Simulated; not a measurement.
# Cd2Cl2O2H2, a composed functional: a self-consistent calculation at fixed positions

Program: an electronic-structure code (development build), plane waves with its own PAW datasets. The cell matches entry 1010263 of the Crystallography Open Database, at 0.996 times its volume per atom.

## Input

Lengths are in Å, energies in eV and positions fractional. Keys for the starting density, mixing and convergence are left out.

```yaml
crystal:
  lattice:
    - [1.827687, 3.165644, 0.0]
    - [-1.827687, 3.165644, 0.0]
    - [0.0, 0.0, 10.257019]
  atoms:
    - { symbol: Cd, position: [0.3333, 0.3334, 0.0] }
    - { symbol: Cd, position: [0.6666, 0.6667, 0.5] }
    - { symbol: Cl, position: [0.3333, 0.3334, 0.337] }
    - { symbol: Cl, position: [0.6666, 0.6667, 0.837] }
    - { symbol: O, position: [0.0, 0.0, 0.1] }
    - { symbol: O, position: [0.0, 0.0, 0.6] }
    - { symbol: H, position: [0.0, 0.0, 0.0] }
    - { symbol: H, position: [0.0, 0.0, 0.5] }
kpoints:
  mp_grid: { grid: [6, 6, 2], shift: [0.0, 0.0, 0.5] }
magnetization:
  spin_polarized: false
scf:
  occupations: { method: cold, width: 0.1428 }
  lower_state_search: "off"
hamiltonian:
  pseudopotentials: { kind: paw }
  xc: { exchange: { pbe: 0.3, rpbe: 0.7 }, correlation: vwn5 }
basis:
  ecutwfc: 420
```

## Result

- Free energy: -20018.5094 eV per cell, -2502.3137 eV per atom (its zero depends on the PAW datasets)
- Energy extrapolated to zero smearing: -20018.5094 eV per cell
- Valence electrons: 68
- k-points at the start of the run: 21
- Spin: not polarised

Electrons near each atom are the smooth valence density's integral over a sphere (radii in Å: Cd 1.40, Cl 1.28, O 0.95, H 0.66). The spheres may overlap, only waves up to 11 Å⁻¹ are summed, and the values aren't ionic charges.

| Atom | Electrons |
|---|---|
| Cd 1 | 18.66 |
| Cd 2 | 18.66 |
| Cl 3 | 6.26 |
| Cl 4 | 6.26 |
| O 5 | 5.74 |
| O 6 | 5.74 |
| H 7 | 1.00 |
| H 8 | 1.00 |

Long-wave Fourier components of the smooth valence density, as its integral over the cell times exp(-iG·r), in electrons:

| h k l | d, Å | Re | Im |
|---|---|---|---|
| 0 0 2 | 5.128 | 33.8 | -0.60 |
| 0 1 0 | 3.166 | -7.28 | 0.01 |
| 1 0 0 | 3.166 | -7.28 | -0.01 |
| 1 1 0 | 3.166 | -7.27 | 0.00 |
| 0 1 1 | 3.025 | -5.27 | -20.2 |
| 0 1 -1 | 3.025 | 5.26 | -20.2 |
| 1 0 1 | 3.025 | -5.26 | -20.2 |
| 1 0 -1 | 3.025 | 5.27 | -20.2 |
| 1 1 1 | 3.025 | 5.26 | 20.2 |
| 1 1 -1 | 3.025 | -5.26 | 20.2 |
| 0 1 2 | 2.694 | -7.55 | -10.7 |
| 0 1 -2 | 2.694 | -7.55 | 10.7 |
| 1 0 2 | 2.694 | -7.55 | -10.7 |
| 1 0 -2 | 2.694 | -7.55 | 10.7 |

This state isn't known to be the ground state.
